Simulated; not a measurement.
# EuNd2, a composed functional: a self-consistent calculation at fixed positions

Program: an electronic-structure code (development build), plane waves with its own PAW datasets. The system is an isolated atom, molecule or cluster in a periodic box.

## Input

Lengths are in Å, energies in eV and positions fractional. Keys for the starting density, mixing and convergence are left out.

```yaml
crystal:
  lattice:
    - [10.202307, 0.0, 0.0]
    - [0.0, 11.229998, 0.0]
    - [0.0, 0.0, 11.161291]
  atoms:
    - { symbol: Eu, position: [0.405580363, 0.653794721, 0.651663536] }
    - { symbol: Nd, position: [0.381078958, 0.441608364, 0.348336464] }
    - { symbol: Nd, position: [0.618921042, 0.346205279, 0.548693519] }
kpoints:
  mp_grid: { grid: [1, 1, 1], shift: [0.0, 0.0, 0.0] }
magnetization:
  spin_polarized: false
scf:
  occupations: { method: fermi_dirac }
  lower_state_search: "off"
hamiltonian:
  pseudopotentials: { kind: paw }
  xc: { exchange: { rpw86: 0.15, pbe: 0.85 }, correlation: pbe }
basis:
  ecutwfc: 420
```

## Result

- Free energy: -23437.6164 eV per cell, -7812.5388 eV per atom (its zero depends on the PAW datasets)
- Energy extrapolated to zero smearing: -23436.2243 eV per cell
- Valence electrons: 45
- k-points at the start of the run: 1
- Spin: not polarised

Electrons near each atom are the smooth valence density's integral over a sphere (radii in Å: Eu 1.40, Nd 1.40). The spheres may overlap, only waves up to 11 Å⁻¹ are summed, and the values aren't ionic charges.

| Atom | Electrons |
|---|---|
| Eu 1 | 14.67 |
| Nd 2 | 11.47 |
| Nd 3 | 11.46 |

Long-wave Fourier components of the smooth valence density, as its integral over the cell times exp(-iG·r), in electrons:

| h k l | d, Å | Re | Im |
|---|---|---|---|
| 0 1 0 | 11.230 | -28.7 | -2.17 |
| 0 0 1 | 11.161 | -29.3 | 6.35 |
| 1 0 0 | 10.202 | -32.0 | -8.84 |
| 0 1 1 | 7.916 | 7.68 | 4.82 |
| 0 1 -1 | 7.916 | 29.0 | 4.74 |
| 1 1 0 | 7.551 | 31.1 | 7.94 |
| 1 -1 0 | 7.551 | 9.83 | 7.50 |
| 1 0 1 | 7.530 | 18.7 | -3.66 |
| 1 0 -1 | 7.530 | 23.1 | 7.56 |
| 1 1 1 | 6.254 | -9.55 | 4.78 |
| 1 1 -1 | 6.254 | -33.0 | -15.4 |
| 1 -1 1 | 6.254 | -9.93 | -8.74 |
| 1 -1 -1 | 6.254 | 0.06 | 8.55 |
| 0 2 0 | 5.615 | -0.53 | 4.30 |

This state isn't known to be the ground state.
